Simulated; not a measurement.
# CaBi3, PBE with spin-orbit coupling: a self-consistent calculation at fixed positions

Program: an electronic-structure code (development build), plane waves with its own PAW datasets. The cell is a known structure type with other elements put in, then strained and with its atoms displaced. It was generated, and needn't be a real material.

## Input

Lengths are in Å, energies in eV and positions fractional. Keys for the starting density, mixing and convergence are left out.

```yaml
crystal:
  lattice:
    - [4.9914, -0.01147, 0.011371]
    - [-0.01147, 4.983317, -4.3e-05]
    - [0.011371, -4.3e-05, 4.951355]
  atoms:
    - { symbol: Ca, position: [0.009499, 0.023771, 0.003667] }
    - { symbol: Bi, position: [0.938028, 0.500202, 0.433451] }
    - { symbol: Bi, position: [0.518518, 0.981494, 0.521588] }
    - { symbol: Bi, position: [0.52468, 0.445942, 0.986478] }
kpoints:
  mp_grid: { grid: [4, 4, 4], shift: [0.5, 0.0, 0.0] }
magnetization:
  noncollinear: true
  spin_orbit: true
scf:
  occupations: { method: gaussian, width: 0.0231 }
hamiltonian:
  pseudopotentials: { kind: paw_fr }
  xc: pbe
basis:
  ecutwfc: 420
```

## Result

- Free energy: -39133.1338 eV per cell, -9783.2834 eV per atom (its zero depends on the PAW datasets)
- Energy extrapolated to zero smearing: -39133.1331 eV per cell
- Valence electrons: 55
- k-points at the start of the run: 32
- Spin: spinor wavefunctions, with every site's spin moment under 0.01 μB

Electrons near each atom are the smooth valence density's integral over a sphere (radii in Å: Ca 1.40, Bi 1.40). The spheres may overlap, only waves up to 11 Å⁻¹ are summed, and the values aren't ionic charges.

| Atom | Electrons |
|---|---|
| Ca 1 | 8.42 |
| Bi 2 | 12.90 |
| Bi 3 | 12.88 |
| Bi 4 | 12.91 |

Long-wave Fourier components of the smooth valence density, as its integral over the cell times exp(-iG·r), in electrons:

| h k l | d, Å | Re | Im |
|---|---|---|---|
| 1 0 0 | 4.991 | -4.61 | 7.07 |
| 0 1 0 | 4.983 | -3.43 | -3.67 |
| 0 0 1 | 4.951 | -2.86 | -2.34 |
| 1 -1 0 | 3.535 | -3.21 | -5.16 |
| 1 0 1 | 3.523 | -0.47 | -8.86 |
| 1 1 0 | 3.518 | -2.60 | -3.11 |
| 0 1 -1 | 3.512 | -3.25 | -9.17 |
| 0 1 1 | 3.512 | -3.07 | -1.02 |
| 1 0 -1 | 3.507 | -2.72 | 2.45 |
| 1 -1 1 | 2.881 | 24.5 | 0.10 |
| 1 1 1 | 2.872 | 25.2 | 5.16 |
| 1 -1 -1 | 2.872 | 26.6 | -4.43 |
| 1 1 -1 | 2.864 | 27.6 | 0.53 |
| 2 0 0 | 2.496 | 21.2 | 0.53 |

This state isn't known to be the ground state.
